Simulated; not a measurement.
# MnSnIrIn3As3, a composed functional: a self-consistent calculation at fixed positions

Program: an electronic-structure code (development build), plane waves with its own PAW datasets. The cell is a stack of two films. It was generated, and needn't be a real material.

## Input

Lengths are in Å, energies in eV and positions fractional. Keys for the starting density, mixing and convergence are left out.

```yaml
crystal:
  lattice:
    - [4.259232, 0.003488, -0.05827]
    - [2.132637, 3.798872, -0.080565]
    - [-0.199503, -0.203325, 14.53765]
  atoms:
    - { symbol: Mn, position: [0.72934, 0.759076, 0.052811] }
    - { symbol: Sn, position: [0.068917, 0.968466, 0.100069] }
    - { symbol: Ir, position: [0.375471, 0.345027, 0.186925] }
    - { symbol: In, position: [0.590179, 0.410125, 0.362051] }
    - { symbol: In, position: [0.89169, 0.759414, 0.583289] }
    - { symbol: In, position: [0.188557, 0.088285, 0.860402] }
    - { symbol: As, position: [0.841991, 0.882727, 0.414155] }
    - { symbol: As, position: [0.264545, 0.125355, 0.660774] }
    - { symbol: As, position: [0.515331, 0.481695, 0.897231] }
kpoints:
  mp_grid: { grid: [5, 5, 2], shift: [0.0, 0.5, 0.5] }
magnetization:
  spin_polarized: false
scf:
  occupations: { method: fermi_dirac, width: 0.072 }
  lower_state_search: "off"
hamiltonian:
  pseudopotentials: { kind: paw }
  xc:
    exchange: { pbe: { weight: 1.0, kappa: 1.294, mu: 0.2347 } }
    correlation: pbe
basis:
  ecutwfc: 420
```

## Result

- Free energy: -53373.9901 eV per cell, -5930.4433 eV per atom (its zero depends on the PAW datasets)
- Energy extrapolated to zero smearing: -53373.8935 eV per cell
- Valence electrons: 130
- k-points at the start of the run: 25
- Spin: not polarised

Electrons near each atom are the smooth valence density's integral over a sphere (radii in Å: Mn 1.40, Sn 1.40, Ir 1.40, In 1.40, As 1.40). The spheres may overlap, only waves up to 11 Å⁻¹ are summed, and the values aren't ionic charges.

| Atom | Electrons |
|---|---|
| Mn 1 | 14.53 |
| Sn 2 | 12.62 |
| Ir 3 | 15.71 |
| In 4 | 11.70 |
| In 5 | 11.50 |
| In 6 | 11.55 |
| As 7 | 14.40 |
| As 8 | 13.97 |
| As 9 | 14.17 |

Long-wave Fourier components of the smooth valence density, as its integral over the cell times exp(-iG·r), in electrons:

| h k l | d, Å | Re | Im |
|---|---|---|---|
| 0 0 1 | 14.530 | 11.6 | -7.97 |
| 0 0 2 | 7.265 | 10.1 | -5.77 |
| 0 0 3 | 4.843 | -0.65 | -5.69 |
| 0 1 0 | 3.796 | 9.23 | 1.42 |
| 1 1 0 | 3.716 | -1.42 | 11.3 |
| 1 0 0 | 3.712 | -4.74 | 0.58 |
| 0 1 -1 | 3.698 | -8.82 | -9.95 |
| 0 1 1 | 3.648 | -2.75 | 5.55 |
| 0 0 4 | 3.632 | -48.6 | 5.61 |
| 1 1 -1 | 3.632 | -15.1 | -5.69 |
| 1 0 -1 | 3.606 | -24.9 | -13.6 |
| 1 0 1 | 3.588 | 4.09 | -5.82 |
| 1 1 1 | 3.568 | 32.2 | -24.5 |
| 0 1 -2 | 3.403 | -0.38 | 42.9 |

This state isn't known to be the ground state.
